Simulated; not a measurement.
# Zr2Pd, PBEsol with spin-orbit coupling: a self-consistent calculation at fixed positions

Program: an electronic-structure code (development build), plane waves with its own PAW datasets. The cell is strained, with displaced atoms. It was generated, and needn't be a real material.

## Input

Lengths are in Å, energies in eV and positions fractional. Keys for the starting density, mixing and convergence are left out.

```yaml
crystal:
  lattice:
    - [0.094091, 3.208467, 0.143341]
    - [3.256424, 0.094091, -0.050764]
    - [1.758815, 1.415343, -5.338886]
  atoms:
    - { symbol: Zr, position: [0.394955, 0.372164, 0.276824] }
    - { symbol: Zr, position: [0.614146, 0.586435, 0.685404] }
    - { symbol: Pd, position: [0.981719, 0.974765, 0.989692], spin: 1, spin_axis: [0.30342, 0.24417, -0.92104] }
kpoints:
  mp_grid: { grid: [6, 6, 4], shift: [0.0, 0.0, 0.0] }
magnetization:
  noncollinear: true
  spin_orbit: true
scf:
  occupations: { method: fermi_dirac }
hamiltonian:
  pseudopotentials: { kind: paw_fr }
  xc: pbesol
basis:
  ecutwfc: 420
```

## Result

- Free energy: -15168.5260 eV per cell, -5056.1753 eV per atom (its zero depends on the PAW datasets)
- Energy extrapolated to zero smearing: -15168.4811 eV per cell
- Valence electrons: 42
- k-points at the start of the run: 144
- Spin: spinor wavefunctions, with every site's spin moment under 0.01 μB

Electrons near each atom are the smooth valence density's integral over a sphere (radii in Å: Zr 1.40, Pd 1.40). The spheres may overlap, only waves up to 11 Å⁻¹ are summed, and the values aren't ionic charges.

| Atom | Electrons |
|---|---|
| Zr 1 | 10.22 |
| Zr 2 | 10.19 |
| Pd 3 | 17.61 |

Long-wave Fourier components of the smooth valence density, as the integral over the cell of the density times exp(-iG·r), in electrons:

| h k l | d, Å | Re | Im |
|---|---|---|---|
| 0 0 1 | 5.367 | 10.2 | 0.37 |
| 0 1 1 | 3.142 | 7.23 | 1.52 |
| 1 0 0 | 3.140 | 2.36 | 1.67 |
| 0 1 0 | 3.082 | 2.29 | 0.64 |
| 1 0 1 | 2.990 | 6.83 | 1.67 |
| 0 0 2 | 2.683 | 2.13 | -0.66 |
| 1 0 -1 | 2.497 | 17.3 | -0.63 |
| 0 1 2 | 2.449 | 17.5 | 5.92 |
| 0 1 -1 | 2.365 | 16.1 | 0.94 |
| 1 1 1 | 2.351 | 15.8 | 4.64 |
| 1 0 2 | 2.283 | 16.3 | 3.78 |
| 1 -1 0 | 2.213 | 16.0 | -1.57 |
| 1 1 0 | 2.186 | 9.59 | 2.41 |
| 1 1 2 | 2.122 | 2.71 | 1.51 |

This state isn't known to be the ground state.
